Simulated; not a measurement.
# Sb2Li5, r2SCAN: a self-consistent calculation at fixed positions

Program: an electronic-structure code (development build), plane waves with its own PAW datasets. The cell is a known structure type with other elements put in, at an estimated volume. It was generated, and needn't be a real material.

## Input

Lengths are in Å, energies in eV and positions fractional. Keys for the starting density, mixing and convergence are left out.

```yaml
crystal:
  lattice:
    - [2.38254, 4.12668, 0.0]
    - [-2.38254, 4.12668, 0.0]
    - [0.0, -2.75112, 6.644975]
  atoms:
    - { symbol: Sb, position: [0.0727, 0.0727, 0.2181] }
    - { symbol: Sb, position: [0.9273, 0.9273, 0.7819] }
    - { symbol: Li, position: [0.5, 0.5, 0.5] }
    - { symbol: Li, position: [0.21, 0.21, 0.63] }
    - { symbol: Li, position: [0.79, 0.79, 0.37] }
    - { symbol: Li, position: [0.352, 0.352, 0.056] }
    - { symbol: Li, position: [0.648, 0.648, 0.944] }
kpoints:
  mp_grid: { grid: [5, 5, 3], shift: [0.5, 0.5, 0.0] }
magnetization:
  spin_polarized: false
scf:
  occupations: { method: fermi_dirac }
  lower_state_search: "off"
hamiltonian:
  pseudopotentials: { kind: paw }
  xc: r2scan
basis:
  ecutwfc: 500
```

## Result

- Free energy: -14027.6276 eV per cell, -2003.9468 eV per atom (its zero depends on the PAW datasets)
- Energy extrapolated to zero smearing: -14027.6082 eV per cell
- Valence electrons: 45
- k-points at the start of the run: 24
- Spin: not polarised

Electrons near each atom are the smooth valence density's integral over a sphere (radii in Å: Sb 1.40, Li 1.40). The spheres may overlap, only waves up to 11 Å⁻¹ are summed, and the values aren't ionic charges.

| Atom | Electrons |
|---|---|
| Sb 1 | 13.21 |
| Sb 2 | 13.21 |
| Li 3 | 2.45 |
| Li 4 | 2.70 |
| Li 5 | 2.70 |
| Li 6 | 2.55 |
| Li 7 | 2.55 |

Long-wave Fourier components of the smooth valence density, as its integral over the cell times exp(-iG·r), in electrons:

| h k l | d, Å | Re | Im |
|---|---|---|---|
| 0 0 1 | 6.645 | 3.92 | 0.00 |
| 0 1 0 | 4.041 | 16.2 | 0.00 |
| 1 0 0 | 4.041 | 16.2 | 0.00 |
| 1 1 -1 | 4.041 | 16.2 | 0.00 |
| 1 1 0 | 3.813 | 10.2 | 0.00 |
| 0 1 -1 | 3.813 | 10.2 | 0.00 |
| 1 0 -1 | 3.813 | 10.2 | 0.00 |
| 0 0 2 | 3.322 | -13.4 | 0.00 |
| 0 1 1 | 3.179 | -4.05 | 0.00 |
| 1 0 1 | 3.179 | -4.05 | 0.00 |
| 1 1 -2 | 3.179 | -4.05 | 0.00 |
| 0 1 -2 | 2.867 | -9.28 | 0.00 |
| 1 0 -2 | 2.867 | -9.28 | 0.00 |
| 1 1 1 | 2.867 | -9.27 | 0.00 |

This state isn't known to be the ground state.
